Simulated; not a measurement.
# RbO3Cl, r2SCAN: a self-consistent calculation at fixed positions

Program: an electronic-structure code (development build), plane waves with its own PAW datasets. The cell is disordered. It was generated, and needn't be a real material.

## Input

Lengths are in Å, energies in eV and positions fractional. Keys for the starting density, mixing and convergence are left out.

```yaml
crystal:
  lattice:
    - [3.81228, 0.306391, 0.855482]
    - [-1.462953, 4.880581, 0.135694]
    - [-0.663699, -0.244591, 4.642851]
  atoms:
    - { symbol: Rb, position: [0.968421, 0.503275, 0.463665] }
    - { symbol: O, position: [0.502702, 0.435844, 0.998548] }
    - { symbol: O, position: [0.604548, 0.945483, 0.554199] }
    - { symbol: O, position: [0.299646, 0.056805, 0.302142] }
    - { symbol: Cl, position: [0.065327, 0.052141, 0.904282] }
kpoints:
  mp_grid: { grid: [5, 4, 4], shift: [0.0, 0.5, 0.5] }
magnetization:
  spin_polarized: false
scf:
  occupations: { method: fermi_dirac, width: 0.045 }
  lower_state_search: "off"
hamiltonian:
  pseudopotentials: { kind: paw }
  xc: r2scan
basis:
  ecutwfc: 500
```

## Result

- Free energy: -6055.7093 eV per cell, -1211.1419 eV per atom (its zero depends on the PAW datasets)
- Energy extrapolated to zero smearing: -6055.6835 eV per cell
- Valence electrons: 34
- k-points at the start of the run: 40
- Spin: not polarised

Electrons near each atom are the smooth valence density's integral over a sphere (radii in Å: Rb 1.40, O 0.95, Cl 1.28). The spheres may overlap, only waves up to 11 Å⁻¹ are summed, and the values aren't ionic charges.

| Atom | Electrons |
|---|---|
| Rb 1 | 7.48 |
| O 2 | 5.21 |
| O 3 | 5.22 |
| O 4 | 5.20 |
| Cl 5 | 5.89 |

Long-wave Fourier components of the smooth valence density, as its integral over the cell times exp(-iG·r), in electrons:

| h k l | d, Å | Re | Im |
|---|---|---|---|
| 0 1 0 | 4.993 | 3.59 | -3.76 |
| 0 0 1 | 4.681 | -3.23 | -1.66 |
| 1 0 0 | 3.829 | -0.97 | -2.22 |
| 0 1 1 | 3.472 | -3.25 | -3.39 |
| 1 -1 0 | 3.383 | 1.05 | -3.86 |
| 0 1 -1 | 3.361 | -0.84 | -4.41 |
| 1 0 1 | 3.086 | -6.02 | -2.19 |
| 1 0 -1 | 2.855 | 1.58 | -3.60 |
| 1 -1 1 | 2.807 | 6.82 | -1.38 |
| 1 1 0 | 2.781 | -3.92 | -3.03 |
| 1 -1 -1 | 2.682 | 15.8 | -4.32 |
| 0 2 0 | 2.496 | 13.2 | 1.07 |
| 1 1 1 | 2.475 | 9.76 | 3.18 |
| 0 0 2 | 2.341 | 6.65 | 3.19 |

This state isn't known to be the ground state.
